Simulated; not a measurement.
# Ag2Br2, PBE: a self-consistent calculation at fixed positions

Program: an electronic-structure code (development build), plane waves with its own PAW datasets. The cell is strained, with displaced atoms. It was generated, and needn't be a real material.

## Input

Lengths are in Å, energies in eV and positions fractional. Keys for the starting density, mixing and convergence are left out.

```yaml
crystal:
  lattice:
    - [-2.941665, 0.011315, 2.926288]
    - [2.937917, -0.004111, 2.92254]
    - [-0.015425, 5.8515, 0.007204]
  atoms:
    - { symbol: Ag, position: [0.987949, 0.003994, 0.004] }
    - { symbol: Ag, position: [0.494622, 0.507819, 0.503396] }
    - { symbol: Br, position: [0.989013, 0.016826, 0.502083] }
    - { symbol: Br, position: [0.50917, 0.499488, 0.002517] }
kpoints:
  mp_grid: { grid: [4, 4, 3], shift: [0.0, 0.0, 0.5] }
magnetization:
  spin_polarized: false
scf:
  occupations: { method: fermi_dirac }
  lower_state_search: "off"
hamiltonian:
  pseudopotentials: { kind: paw }
  xc: pbe
basis:
  ecutwfc: 420
```

## Result

- Free energy: -20748.7122 eV per cell, -5187.1781 eV per atom (its zero depends on the PAW datasets)
- Energy extrapolated to zero smearing: -20748.7119 eV per cell
- Valence electrons: 52
- k-points at the start of the run: 26
- Spin: not polarised

Electrons near each atom are the smooth valence density's integral over a sphere (radii in Å: Ag 1.40, Br 1.40). The spheres may overlap, only waves up to 11 Å⁻¹ are summed, and the values aren't ionic charges.

| Atom | Electrons |
|---|---|
| Ag 1 | 17.84 |
| Ag 2 | 17.83 |
| Br 3 | 6.05 |
| Br 4 | 6.05 |

Long-wave Fourier components of the smooth valence density, as its integral over the cell times exp(-iG·r), in electrons:

| h k l | d, Å | Re | Im |
|---|---|---|---|
| 0 0 1 | 5.851 | 0.00 | -0.08 |
| 1 0 0 | 4.149 | -0.04 | 1.20 |
| 0 1 0 | 4.144 | -0.01 | -0.12 |
| 1 0 1 | 3.393 | 20.4 | 0.93 |
| 0 1 -1 | 3.385 | 20.4 | -0.12 |
| 0 1 1 | 3.379 | 20.4 | -1.19 |
| 1 0 -1 | 3.376 | 20.3 | 1.99 |
| 1 -1 0 | 2.940 | 30.3 | 2.60 |
| 0 0 2 | 2.926 | 30.2 | -1.31 |
| 1 1 0 | 2.924 | 30.2 | 0.20 |
| 1 -1 1 | 2.632 | 0.01 | -0.34 |
| 1 -1 -1 | 2.621 | 0.01 | -0.23 |
| 1 1 1 | 2.619 | 0.00 | 0.67 |
| 1 1 -1 | 2.613 | -0.03 | 0.76 |

This state isn't known to be the ground state.
